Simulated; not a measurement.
# Gd2SO2, HSE06: a self-consistent calculation at fixed positions

Program: an electronic-structure code (development build), plane waves with its own PAW datasets. The cell is a known structure type with other elements put in, at an estimated volume. It was generated, and needn't be a real material.

## Input

Lengths are in Å, energies in eV and positions fractional. Keys for the starting density, mixing and convergence are left out.

```yaml
crystal:
  lattice:
    - [1.993631, 3.453068, 0.0]
    - [-1.993631, 3.453068, 0.0]
    - [0.0, 0.0, 6.893181]
  atoms:
    - { symbol: Gd, position: [0.3333, 0.3334, 0.29], spin: 7.0 }
    - { symbol: Gd, position: [0.6667, 0.6666, 0.71], spin: 7.0 }
    - { symbol: S, position: [0.0, 0.0, 0.0] }
    - { symbol: O, position: [0.3333, 0.3334, 0.64] }
    - { symbol: O, position: [0.6667, 0.6666, 0.36] }
kpoints:
  mp_grid: { grid: [3, 3, 2], shift: [0, 0, 0] }
magnetization:
  spin_polarized: true
scf:
  occupations: { method: gaussian, width: 0.0306 }
  lower_state_search: full
hamiltonian:
  pseudopotentials: { kind: paw }
  xc: hse06
basis:
  ecutwfc: 420
```

## Result

The hybrid ran on the mesh above. Its free energy and density were then corrected to a 5×5×3 mesh, by adding the change that a PBE run showed between the two meshes.

- Free energy: -20717.6741 eV per cell, -4143.5348 eV per atom (its zero depends on the PAW datasets)
- Valence electrons: 54
- Spin: collinear
- Total spin moment of the cell: about 0.0 μB

Electrons near each atom are the smooth valence density's integral over a sphere (radii in Å: Gd 1.40, S 1.32, O 0.95). The spheres may overlap, only waves up to 11 Å⁻¹ are summed, and the values aren't ionic charges. The spin moments are the program's own, from other spheres that don't overlap.

| Atom | Electrons | Spin moment, μB |
|---|---|---|
| Gd 1 | 15.59 | -6.90 |
| Gd 2 | 15.59 | 6.90 |
| S 3 | 5.36 | 0.00 |
| O 4 | 5.71 | -0.02 |
| O 5 | 5.71 | 0.02 |

Long-wave Fourier components of the smooth valence density, as its integral over the cell times exp(-iG·r), in electrons:

| h k l | d, Å | Re | Im |
|---|---|---|---|
| 0 0 1 | 6.893 | -9.83 | 0.00 |
| 0 1 0 | 3.453 | -13.3 | 0.00 |
| 1 0 0 | 3.453 | -13.3 | 0.00 |
| 1 1 0 | 3.453 | -13.3 | 0.00 |
| 0 0 2 | 3.447 | -18.7 | 0.00 |
| 0 1 1 | 3.087 | -3.02 | 0.00 |
| 0 1 -1 | 3.087 | 20.1 | 0.00 |
| 1 0 1 | 3.087 | -3.03 | 0.00 |
| 1 0 -1 | 3.087 | 20.1 | 0.00 |
| 1 1 1 | 3.087 | 20.1 | 0.00 |
| 1 1 -1 | 3.087 | -3.03 | 0.00 |
| 0 1 2 | 2.439 | 10.3 | 0.00 |
| 0 1 -2 | 2.439 | 9.25 | 0.00 |
| 1 0 2 | 2.439 | 10.3 | 0.00 |

This state isn't known to be the ground state.
